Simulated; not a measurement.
# F8P2Au2, r2SCAN: a self-consistent calculation at fixed positions

Program: an electronic-structure code (development build), plane waves with its own PAW datasets. The cell is a known structure type with other elements put in, at an estimated volume. It was generated, and needn't be a real material.

## Input

Lengths are in Å, energies in eV and positions fractional. Keys for the starting density, mixing and convergence are left out.

```yaml
crystal:
  lattice:
    - [0.0, 5.521534, 0.0]
    - [5.521534, 0.0, 0.0]
    - [2.760767, 2.760767, -5.13483]
  atoms:
    - { symbol: F, position: [0.812, 0.312, 0.73] }
    - { symbol: F, position: [0.312, 0.458, 0.73] }
    - { symbol: F, position: [0.458, 0.958, 0.73] }
    - { symbol: F, position: [0.958, 0.812, 0.73] }
    - { symbol: F, position: [0.688, 0.542, 0.27] }
    - { symbol: F, position: [0.188, 0.688, 0.27] }
    - { symbol: F, position: [0.042, 0.188, 0.27] }
    - { symbol: F, position: [0.542, 0.042, 0.27] }
    - { symbol: P, position: [0.25, 0.25, 0.5] }
    - { symbol: P, position: [0.75, 0.75, 0.5] }
    - { symbol: Au, position: [0.5, 0.0, 0.0] }
    - { symbol: Au, position: [0.0, 0.5, 0.0] }
kpoints:
  mp_grid: { grid: [4, 4, 4], shift: [0.0, 0.0, 0.0] }
magnetization:
  spin_polarized: false
scf:
  occupations: { method: cold, width: 0.0349 }
  lower_state_search: "off"
hamiltonian:
  pseudopotentials: { kind: paw }
  xc: r2scan
basis:
  ecutwfc: 500
```

## Result

- Free energy: -34308.5768 eV per cell, -2859.0481 eV per atom (its zero depends on the PAW datasets)
- Energy extrapolated to zero smearing: -34308.5768 eV per cell
- Valence electrons: 104
- k-points at the start of the run: 13
- Spin: not polarised

Electrons near each atom are the smooth valence density's integral over a sphere (radii in Å: F 0.96, P 1.39, Au 1.40). The spheres may overlap, only waves up to 11 Å⁻¹ are summed, and the values aren't ionic charges.

| Atom | Electrons |
|---|---|
| F 1 | 6.72 |
| F 2 | 6.72 |
| F 3 | 6.72 |
| F 4 | 6.72 |
| F 5 | 6.72 |
| F 6 | 6.72 |
| F 7 | 6.72 |
| F 8 | 6.72 |
| P 9 | 3.63 |
| P 10 | 3.63 |
| Au 11 | 18.27 |
| Au 12 | 18.27 |

Long-wave Fourier components of the smooth valence density, as its integral over the cell times exp(-iG·r), in electrons:

| h k l | d, Å | Re | Im |
|---|---|---|---|
| 0 0 1 | 5.135 | 18.6 | 0.00 |
| 1 1 1 | 3.904 | -32.5 | 0.00 |
| 1 -1 0 | 3.904 | -32.5 | 0.00 |
| 1 1 0 | 3.108 | -26.1 | 0.00 |
| 1 1 2 | 3.108 | -26.1 | 0.00 |
| 1 -1 1 | 3.108 | -26.1 | 0.00 |
| 1 -1 -1 | 3.108 | -26.1 | 0.00 |
| 0 2 1 | 2.761 | -1.12 | 0.00 |
| 2 0 1 | 2.761 | -1.12 | 0.00 |
| 0 0 2 | 2.567 | -16.3 | 0.00 |
| 0 2 0 | 2.432 | 19.9 | 0.00 |
| 0 2 2 | 2.432 | 19.9 | 0.00 |
| 2 0 0 | 2.432 | 19.9 | 0.00 |
| 2 0 2 | 2.432 | 19.9 | 0.00 |

This state isn't known to be the ground state.
